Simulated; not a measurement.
# Lu2B2Pd2, PBEsol with spin-orbit coupling: a self-consistent calculation at fixed positions

Program: an electronic-structure code (development build), plane waves with its own PAW datasets. The cell is a known structure type with other elements put in, then strained and with its atoms displaced. It was generated, and needn't be a real material.

## Input

Lengths are in Å, energies in eV and positions fractional. Keys for the starting density, mixing and convergence are left out.

```yaml
crystal:
  lattice:
    - [2.01293, 3.482282, 0.055496]
    - [-1.960634, 3.452089, 0.077111]
    - [-0.036224, 0.128307, 6.616209]
  atoms:
    - { symbol: Lu, position: [0.997188, 0.019567, 0.000147] }
    - { symbol: Lu, position: [0.967271, 0.028798, 0.494646] }
    - { symbol: B, position: [0.343241, 0.300227, 0.301943] }
    - { symbol: B, position: [0.335364, 0.331979, 0.704011] }
    - { symbol: Pd, position: [0.691593, 0.684921, 0.221842] }
    - { symbol: Pd, position: [0.636527, 0.681263, 0.772666] }
kpoints:
  mp_grid: { grid: [5, 5, 3], shift: [0.0, 0.5, 0.0] }
magnetization:
  noncollinear: true
  spin_orbit: true
scf:
  occupations: { method: fermi_dirac }
hamiltonian:
  pseudopotentials: { kind: paw_fr }
  xc: pbesol
basis:
  ecutwfc: 420
```

## Result

- Free energy: -43381.1942 eV per cell, -7230.1990 eV per atom (its zero depends on the PAW datasets)
- Energy extrapolated to zero smearing: -43381.1341 eV per cell
- Valence electrons: 92
- k-points at the start of the run: 38
- Spin: spinor wavefunctions, with every site's spin moment under 0.01 μB

Electrons near each atom are the smooth valence density's integral over a sphere (radii in Å: Lu 1.40, B 1.15, Pd 1.40). The spheres may overlap, only waves up to 11 Å⁻¹ are summed, and the values aren't ionic charges.

| Atom | Electrons |
|---|---|
| Lu 1 | 23.10 |
| Lu 2 | 23.08 |
| B 3 | 2.60 |
| B 4 | 2.55 |
| Pd 5 | 17.63 |
| Pd 6 | 17.60 |

Long-wave Fourier components of the smooth valence density, as its integral over the cell times exp(-iG·r), in electrons:

| h k l | d, Å | Re | Im |
|---|---|---|---|
| 0 0 1 | 6.612 | 3.62 | -0.67 |
| 1 0 0 | 3.470 | 22.0 | 23.1 |
| 1 1 0 | 3.465 | 20.7 | -19.5 |
| 0 1 0 | 3.424 | 24.8 | 14.8 |
| 0 0 2 | 3.306 | 9.97 | 0.48 |
| 1 1 1 | 3.119 | 0.64 | -2.95 |
| 1 0 1 | 3.085 | 1.20 | -3.35 |
| 0 1 1 | 3.077 | -1.21 | 4.13 |
| 1 0 -1 | 3.061 | -3.20 | 4.73 |
| 1 1 -1 | 3.022 | -4.17 | -8.92 |
| 0 1 -1 | 3.005 | -0.88 | 6.25 |
| 1 1 2 | 2.439 | 40.8 | 14.4 |
| 0 1 2 | 2.413 | 38.0 | -18.3 |
| 1 0 2 | 2.405 | 39.8 | -10.3 |

This state isn't known to be the ground state.
